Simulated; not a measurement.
# Fe3O7ClPb4, a composed functional: a self-consistent calculation at fixed positions

Program: an electronic-structure code (development build), plane waves with its own PAW datasets. The cell is a crystal's, with a point defect. It was generated, and needn't be a real material.

## Input

Lengths are in Å, energies in eV and positions fractional. Keys for the starting density, mixing and convergence are left out.

```yaml
crystal:
  lattice:
    - [3.983528, -0.007377, -0.066071]
    - [-0.007377, 4.029481, 0.099861]
    - [-0.258344, 0.390467, 15.893119]
  atoms:
    - { symbol: Fe, position: [0.999221, 0.997056, 0.501642] }
    - { symbol: O, position: [0.492384, 0.991054, 0.501581] }
    - { symbol: Cl, position: [0.002992, 0.004831, 0.000318] }
    - { symbol: Pb, position: [0.489283, 0.492074, 0.119445] }
    - { symbol: Pb, position: [0.498406, 0.484186, 0.879338] }
    - { symbol: Pb, position: [0.50749, 0.492872, 0.380461] }
    - { symbol: Pb, position: [0.489031, 0.4954, 0.622713] }
    - { symbol: Fe, position: [0.99631, 0.001304, 0.243162] }
    - { symbol: Fe, position: [0.987397, 0.998775, 0.757616] }
    - { symbol: O, position: [0.994135, 0.003797, 0.370175] }
    - { symbol: O, position: [0.002949, 0.010588, 0.631481] }
    - { symbol: O, position: [0.986657, 0.499796, 0.216889] }
    - { symbol: O, position: [0.498716, 0.998486, 0.215824] }
    - { symbol: O, position: [0.003026, 0.507175, 0.786653] }
    - { symbol: O, position: [0.491005, 0.00654, 0.786902] }
kpoints:
  mp_grid: { grid: [5, 5, 2], shift: [0.0, 0.0, 0.5] }
magnetization:
  spin_polarized: false
scf:
  occupations: { method: fermi_dirac }
  lower_state_search: "off"
hamiltonian:
  pseudopotentials: { kind: paw }
  xc: { exchange: { slater: 0.21, b88: 0.79 }, correlation: pbe }
basis:
  ecutwfc: 420
```

## Result

- Free energy: -65843.3913 eV per cell, -4389.5594 eV per atom (its zero depends on the PAW datasets)
- Energy extrapolated to zero smearing: -65843.0542 eV per cell
- Valence electrons: 153
- k-points at the start of the run: 25
- Spin: not polarised

Electrons near each atom are the smooth valence density's integral over a sphere (radii in Å: Fe 1.40, O 0.95, Cl 1.28, Pb 1.40). The spheres may overlap, only waves up to 11 Å⁻¹ are summed, and the values aren't ionic charges.

| Atom | Electrons |
|---|---|
| Fe 1 | 15.67 |
| O 2 | 5.54 |
| Cl 3 | 6.14 |
| Pb 4 | 11.80 |
| Pb 5 | 11.82 |
| Pb 6 | 11.71 |
| Pb 7 | 11.71 |
| Fe 8 | 15.72 |
| Fe 9 | 15.72 |
| O 10 | 5.50 |
| O 11 | 5.51 |
| O 12 | 5.54 |
| O 13 | 5.54 |
| O 14 | 5.55 |
| O 15 | 5.55 |

Long-wave Fourier components of the smooth valence density, as its integral over the cell times exp(-iG·r), in electrons:

| h k l | d, Å | Re | Im |
|---|---|---|---|
| 0 0 1 | 15.872 | -16.2 | 0.47 |
| 0 0 2 | 7.936 | -21.7 | 0.11 |
| 0 0 3 | 5.291 | -22.3 | 0.28 |
| 0 1 0 | 4.026 | 21.2 | -2.12 |
| 1 0 0 | 3.982 | 11.0 | 0.21 |
| 0 0 4 | 3.968 | 13.8 | -0.85 |
| 0 1 1 | 3.949 | -18.9 | -0.81 |
| 1 0 -1 | 3.892 | -9.71 | -0.21 |
| 0 1 -1 | 3.857 | -19.2 | -0.88 |
| 1 0 1 | 3.833 | -8.48 | -0.40 |
| 0 1 2 | 3.664 | -5.23 | 0.00 |
| 1 0 -2 | 3.607 | -13.8 | -1.54 |
| 0 1 -2 | 3.521 | -5.95 | 0.48 |
| 1 0 2 | 3.513 | -16.7 | -1.57 |

This state isn't known to be the ground state.
